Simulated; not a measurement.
# O6WBa2Ni, PBE: a self-consistent calculation at fixed positions

Program: an electronic-structure code (development build), plane waves with its own PAW datasets. The cell is a slab in vacuum. It was generated, and needn't be a real material.

## Input

Lengths are in Å, energies in eV and positions fractional. Keys for the starting density, mixing and convergence are left out.

```yaml
crystal:
  lattice:
    - [8.408104, 0.0, 0.0]
    - [0.379573, 5.654389, 0.0]
    - [0.0, 0.0, 18.68519271]
  atoms:
    - { symbol: O, position: [0.620361, 0.820223, 0.5368496] }
    - { symbol: O, position: [0.111697, 0.354766, 0.54088994] }
    - { symbol: O, position: [0.109032, 0.87175, 0.53324595] }
    - { symbol: O, position: [0.620468, 0.374684, 0.54509434] }
    - { symbol: O, position: [0.356681, 0.122853, 0.45911087] }
    - { symbol: O, position: [0.887436, 0.106451, 0.45873369] }
    - { symbol: W, position: [0.10513, 0.089464, 0.45888488] }
    - { symbol: Ba, position: [0.351576, 0.630572, 0.45963441] }
    - { symbol: Ba, position: [0.864869, 0.60918, 0.45490567] }
    - { symbol: Ni, position: [0.620681, 0.099922, 0.45942612] }
kpoints:
  mp_grid: { grid: [2, 3, 1], shift: [0.5, 0.0, 0.0] }
magnetization:
  spin_polarized: false
scf:
  occupations: { method: fermi_dirac }
  lower_state_search: "off"
hamiltonian:
  pseudopotentials: { kind: paw }
  xc: pbe
efield:
  axis: 3
  dipole_correction: true
  amplitude: -0.207
basis:
  ecutwfc: 420
```

## Result

- Free energy: -31521.3212 eV per cell, -3152.1321 eV per atom (its zero depends on the PAW datasets)
- Energy extrapolated to zero smearing: -31521.1372 eV per cell
- Valence electrons: 88
- k-points at the start of the run: 3
- Spin: not polarised

Electrons near each atom are the smooth valence density's integral over a sphere (radii in Å: O 0.95, W 1.40, Ba 1.40, Ni 1.38). The spheres may overlap, only waves up to 11 Å⁻¹ are summed, and the values aren't ionic charges.

| Atom | Electrons |
|---|---|
| O 1 | 5.32 |
| O 2 | 5.39 |
| O 3 | 5.56 |
| O 4 | 5.26 |
| O 5 | 5.51 |
| O 6 | 5.68 |
| W 7 | 12.82 |
| Ba 8 | 7.34 |
| Ba 9 | 7.34 |
| Ni 10 | 17.08 |

Long-wave Fourier components of the smooth valence density, as its integral over the cell times exp(-iG·r), in electrons:

| h k l | d, Å | Re | Im |
|---|---|---|---|
| 0 0 1 | 18.685 | -83.8 | -9.95 |
| 0 0 2 | 9.343 | 72.1 | 18.0 |
| 1 0 0 | 8.389 | -0.86 | 3.45 |
| 1 0 1 | 7.653 | 1.43 | -3.33 |
| 1 0 -1 | 7.653 | 0.48 | -3.34 |
| 1 0 2 | 6.242 | -2.20 | 2.66 |
| 1 0 -2 | 6.242 | -0.06 | 3.25 |
| 0 0 3 | 6.228 | -55.4 | -22.9 |
| 0 1 0 | 5.654 | 20.1 | -12.9 |
| 0 1 1 | 5.412 | -22.5 | 6.38 |
| 0 1 -1 | 5.412 | -16.3 | 18.4 |
| 1 0 3 | 5.001 | 2.99 | -1.31 |
| 1 0 -3 | 5.001 | -0.62 | -3.23 |
| 1 1 0 | 4.841 | 1.05 | 2.74 |

This state isn't known to be the ground state.
